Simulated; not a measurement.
# Ta3ZrTe4, PBE: a self-consistent calculation at fixed positions

Program: an electronic-structure code (development build), plane waves with its own PAW datasets. The cell is a crystal's, with a point defect. It was generated, and needn't be a real material.

## Input

Lengths are in Å, energies in eV and positions fractional. Keys for the starting density, mixing and convergence are left out.

```yaml
crystal:
  lattice:
    - [3.71979, 0.063449, -3.634962]
    - [0.11861, 7.788986, -0.008289]
    - [3.63497, 0.055161, 3.550141]
  atoms:
    - { symbol: Ta, position: [0.995578, 0.251299, 0.499422] }
    - { symbol: Ta, position: [0.997131, 0.75954, 0.493295] }
    - { symbol: Ta, position: [0.504973, 0.244768, 0.015311] }
    - { symbol: Zr, position: [0.513519, 0.756931, 0.999623] }
    - { symbol: Te, position: [0.000735, 0.000276, 0.001058] }
    - { symbol: Te, position: [0.994738, 0.500055, 0.994107] }
    - { symbol: Te, position: [0.495306, 0.994215, 0.504867] }
    - { symbol: Te, position: [0.509988, 0.500527, 0.496537] }
kpoints:
  mp_grid: { grid: [4, 3, 4], shift: [0.0, 0.5, 0.0] }
magnetization:
  spin_polarized: false
scf:
  occupations: { method: fermi_dirac }
  lower_state_search: "off"
hamiltonian:
  pseudopotentials: { kind: paw }
  xc: pbe
basis:
  ecutwfc: 420
```

## Result

- Free energy: -61897.8003 eV per cell, -7737.2250 eV per atom (its zero depends on the PAW datasets)
- Energy extrapolated to zero smearing: -61897.6559 eV per cell
- Valence electrons: 115
- k-points at the start of the run: 26
- Spin: not polarised

Electrons near each atom are the smooth valence density's integral over a sphere (radii in Å: Ta 1.40, Zr 1.40, Te 1.40). The spheres may overlap, only waves up to 11 Å⁻¹ are summed, and the values aren't ionic charges.

| Atom | Electrons |
|---|---|
| Ta 1 | 10.74 |
| Ta 2 | 10.77 |
| Ta 3 | 10.73 |
| Zr 4 | 9.81 |
| Te 5 | 14.07 |
| Te 6 | 14.05 |
| Te 7 | 14.07 |
| Te 8 | 14.05 |

Long-wave Fourier components of the smooth valence density, as its integral over the cell times exp(-iG·r), in electrons:

| h k l | d, Å | Re | Im |
|---|---|---|---|
| 0 1 0 | 7.786 | 1.43 | -0.43 |
| 1 0 0 | 5.199 | 0.98 | 2.38 |
| 0 0 1 | 5.079 | -0.96 | -0.90 |
| 1 1 0 | 4.371 | -0.52 | -1.15 |
| 0 1 1 | 4.294 | -0.35 | -1.22 |
| 1 -1 0 | 4.277 | 0.13 | -1.87 |
| 0 1 -1 | 4.215 | 0.75 | -1.31 |
| 0 2 0 | 3.893 | 12.8 | 1.98 |
| 1 0 1 | 3.675 | 12.8 | 1.07 |
| 1 0 -1 | 3.592 | 12.7 | -0.17 |
| 1 1 1 | 3.365 | -0.32 | 0.66 |
| 1 -1 1 | 3.284 | -1.47 | -1.43 |
| 1 1 -1 | 3.264 | -2.28 | 2.61 |
| 1 -1 -1 | 3.259 | 0.48 | 0.47 |

This state isn't known to be the ground state.
